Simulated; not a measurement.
# Ni4Er2, r2SCAN: a self-consistent calculation at fixed positions

Program: an electronic-structure code (development build), plane waves with its own PAW datasets. The cell is a known structure type with other elements put in, at an estimated volume. It was generated, and needn't be a real material.

## Input

Lengths are in Å, energies in eV and positions fractional. Keys for the starting density, mixing and convergence are left out.

```yaml
crystal:
  lattice:
    - [0.0, 3.614156, 3.614156]
    - [3.614156, 0.0, 3.614156]
    - [3.614156, 3.614156, 0.0]
  atoms:
    - { symbol: Ni, position: [0.625, 0.625, 0.625] }
    - { symbol: Ni, position: [0.125, 0.625, 0.625] }
    - { symbol: Ni, position: [0.625, 0.625, 0.125] }
    - { symbol: Ni, position: [0.625, 0.125, 0.625] }
    - { symbol: Er, position: [0.0, 0.0, 0.0] }
    - { symbol: Er, position: [0.25, 0.25, 0.25] }
kpoints:
  mp_grid: { grid: [4, 4, 4], shift: [0.0, 0.0, 0.0] }
magnetization:
  spin_polarized: false
scf:
  occupations: { method: fermi_dirac }
  lower_state_search: "off"
hamiltonian:
  pseudopotentials: { kind: paw }
  xc: r2scan
basis:
  ecutwfc: 500
```

## Result

- Free energy: -47576.3731 eV per cell, -7929.3955 eV per atom (its zero depends on the PAW datasets)
- Energy extrapolated to zero smearing: -47575.9104 eV per cell
- Valence electrons: 116
- k-points at the start of the run: 8
- Spin: not polarised

Electrons near each atom are the smooth valence density's integral over a sphere (radii in Å: Ni 1.38, Er 1.40). The spheres may overlap, only waves up to 11 Å⁻¹ are summed, and the values aren't ionic charges.

| Atom | Electrons |
|---|---|
| Ni 1 | 17.74 |
| Ni 2 | 17.74 |
| Ni 3 | 17.74 |
| Ni 4 | 17.74 |
| Er 5 | 20.14 |
| Er 6 | 20.14 |

Long-wave Fourier components of the smooth valence density, as its integral over the cell times exp(-iG·r), in electrons:

| h k l | d, Å | Re | Im |
|---|---|---|---|
| 0 0 1 | 4.173 | -4.61 | 4.61 |
| 0 1 0 | 4.173 | -4.61 | 4.61 |
| 1 0 0 | 4.173 | -4.61 | 4.61 |
| 1 1 1 | 4.173 | -4.61 | -4.61 |
| 0 1 -1 | 2.556 | 25.8 | 0.00 |
| 1 0 -1 | 2.556 | 25.8 | 0.00 |
| 1 1 2 | 2.556 | 25.8 | 0.00 |
| 1 2 1 | 2.556 | 25.8 | 0.00 |
| 1 -1 0 | 2.556 | 25.8 | 0.00 |
| 2 1 1 | 2.556 | 25.8 | 0.00 |
| 0 1 2 | 2.179 | 27.1 | 27.1 |
| 0 2 1 | 2.179 | 27.1 | 27.1 |
| 1 0 2 | 2.179 | 27.1 | 27.1 |
| 1 1 -1 | 2.179 | 27.1 | -27.1 |

A later search on this cell and these settings reached a state 24 meV per atom lower, so the state above isn't the ground state.
